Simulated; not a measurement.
# F2La2Se2, PBE: a self-consistent calculation at fixed positions

Program: an electronic-structure code (development build), plane waves with its own PAW datasets. The cell is a known structure type with other elements put in, then strained and with its atoms displaced. It was generated, and needn't be a real material.

## Input

Lengths are in Å, energies in eV and positions fractional. Keys for the starting density, mixing and convergence are left out.

```yaml
crystal:
  lattice:
    - [4.00833, 0.080846, -0.008585]
    - [0.080846, 4.275864, -0.058768]
    - [-0.014811, -0.10139, 7.251059]
  atoms:
    - { symbol: F, position: [0.761519, 0.251746, 0.013698] }
    - { symbol: F, position: [0.24274, 0.745517, 0.995058] }
    - { symbol: La, position: [0.254429, 0.261891, 0.221289] }
    - { symbol: La, position: [0.772857, 0.74622, 0.764126] }
    - { symbol: Se, position: [0.22631, 0.246707, 0.638337] }
    - { symbol: Se, position: [0.746986, 0.7567, 0.350914] }
kpoints:
  mp_grid: { grid: [5, 4, 3], shift: [0.5, 0.0, 0.5] }
magnetization:
  spin_polarized: false
scf:
  occupations: { method: fermi_dirac }
  lower_state_search: "off"
hamiltonian:
  pseudopotentials: { kind: paw }
  xc: pbe
basis:
  ecutwfc: 420
```

## Result

- Free energy: -25067.2219 eV per cell, -4177.8703 eV per atom (its zero depends on the PAW datasets)
- Energy extrapolated to zero smearing: -25067.2218 eV per cell
- Valence electrons: 68
- k-points at the start of the run: 31
- Spin: not polarised

Electrons near each atom are the smooth valence density's integral over a sphere (radii in Å: F 0.96, La 1.40, Se 1.40). The spheres may overlap, only waves up to 11 Å⁻¹ are summed, and the values aren't ionic charges.

| Atom | Electrons |
|---|---|
| F 1 | 6.70 |
| F 2 | 6.69 |
| La 3 | 8.14 |
| La 4 | 8.14 |
| Se 5 | 15.16 |
| Se 6 | 15.16 |

Long-wave Fourier components of the smooth valence density, as the integral over the cell of the density times exp(-iG·r), in electrons:

| h k l | d, Å | Re | Im |
|---|---|---|---|
| 0 0 1 | 7.249 | -2.69 | -0.91 |
| 0 1 0 | 4.272 | -0.06 | 0.01 |
| 1 0 0 | 4.006 | 3.08 | 0.08 |
| 0 1 -1 | 3.726 | -8.83 | 0.13 |
| 0 1 1 | 3.637 | 7.35 | 0.23 |
| 0 0 2 | 3.624 | -4.03 | -1.97 |
| 1 0 -1 | 3.511 | -9.82 | -2.35 |
| 1 0 1 | 3.501 | 9.27 | 2.44 |
| 1 1 0 | 2.981 | -18.6 | -0.76 |
| 1 -1 0 | 2.867 | 17.7 | 1.81 |
| 0 1 -2 | 2.802 | 23.3 | -1.75 |
| 1 1 -1 | 2.778 | 20.9 | 0.83 |
| 1 1 1 | 2.736 | 23.5 | 1.26 |
| 0 1 2 | 2.727 | -22.9 | -1.15 |

This state isn't known to be the ground state.
